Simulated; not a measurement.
# Tb2Ti2O6, PBE: a self-consistent calculation at fixed positions

Program: an electronic-structure code (development build), plane waves with its own PAW datasets. The cell is a known structure type with other elements put in, then strained and with its atoms displaced. It was generated, and needn't be a real material.

## Input

Lengths are in Å, energies in eV and positions fractional. Keys for the starting density, mixing and convergence are left out.

```yaml
crystal:
  lattice:
    - [2.689069, -1.818376, -4.701276]
    - [0.012085, 3.202559, -4.7031]
    - [3.551882, 1.813401, 4.682064]
  atoms:
    - { symbol: Tb, position: [0.356171, 0.339087, 0.046312] }
    - { symbol: Tb, position: [0.60342, 0.68778, 0.927485] }
    - { symbol: Ti, position: [0.130388, 0.147667, 0.397828] }
    - { symbol: Ti, position: [0.85155, 0.864727, 0.57062] }
    - { symbol: O, position: [0.570203, 0.945951, 0.754096] }
    - { symbol: O, position: [0.238871, 0.54085, 0.731811] }
    - { symbol: O, position: [0.955324, 0.244291, 0.742233] }
    - { symbol: O, position: [0.449389, 0.045348, 0.242934] }
    - { symbol: O, position: [0.74077, 0.455526, 0.251471] }
    - { symbol: O, position: [0.038056, 0.760319, 0.244266] }
kpoints:
  mp_grid: { grid: [4, 4, 4], shift: [0.0, 0.0, 0.5] }
magnetization:
  spin_polarized: false
scf:
  occupations: { method: fermi_dirac }
  lower_state_search: "off"
hamiltonian:
  pseudopotentials: { kind: paw }
  xc: pbe
basis:
  ecutwfc: 420
```

## Result

- Free energy: -28293.5666 eV per cell, -2829.3567 eV per atom (its zero depends on the PAW datasets)
- Energy extrapolated to zero smearing: -28292.7252 eV per cell
- Valence electrons: 98
- k-points at the start of the run: 32
- Spin: not polarised

Electrons near each atom are the smooth valence density's integral over a sphere (radii in Å: Tb 1.40, Ti 1.40, O 0.95). The spheres may overlap, only waves up to 11 Å⁻¹ are summed, and the values aren't ionic charges.

| Atom | Electrons |
|---|---|
| Tb 1 | 17.04 |
| Tb 2 | 17.12 |
| Ti 3 | 10.58 |
| Ti 4 | 10.58 |
| O 5 | 5.69 |
| O 6 | 5.62 |
| O 7 | 5.58 |
| O 8 | 5.68 |
| O 9 | 5.60 |
| O 10 | 5.59 |

Long-wave Fourier components of the smooth valence density, as the integral over the cell of the density times exp(-iG·r), in electrons:

| h k l | d, Å | Re | Im |
|---|---|---|---|
| 0 0 1 | 5.233 | 12.1 | 0.72 |
| 1 0 0 | 4.740 | -8.86 | -1.17 |
| 1 1 -1 | 4.697 | -6.03 | 0.34 |
| 0 1 0 | 4.684 | -1.60 | 0.86 |
| 1 1 0 | 4.204 | -16.5 | 0.18 |
| 0 1 -1 | 4.185 | -8.80 | 1.34 |
| 1 0 -1 | 4.143 | -18.6 | -0.82 |
| 1 0 1 | 3.104 | -32.2 | -5.60 |
| 0 1 1 | 3.055 | -26.6 | -0.74 |
| 1 1 -2 | 3.055 | -31.0 | 4.81 |
| 2 1 -1 | 2.856 | 22.4 | 1.87 |
| 1 2 -1 | 2.845 | 22.7 | -4.41 |
| 1 -1 0 | 2.845 | 23.6 | 6.19 |
| 1 1 1 | 2.664 | -4.02 | -0.96 |

This state isn't known to be the ground state. Spin polarisation was switched off, and a magnetic state may lie much lower.
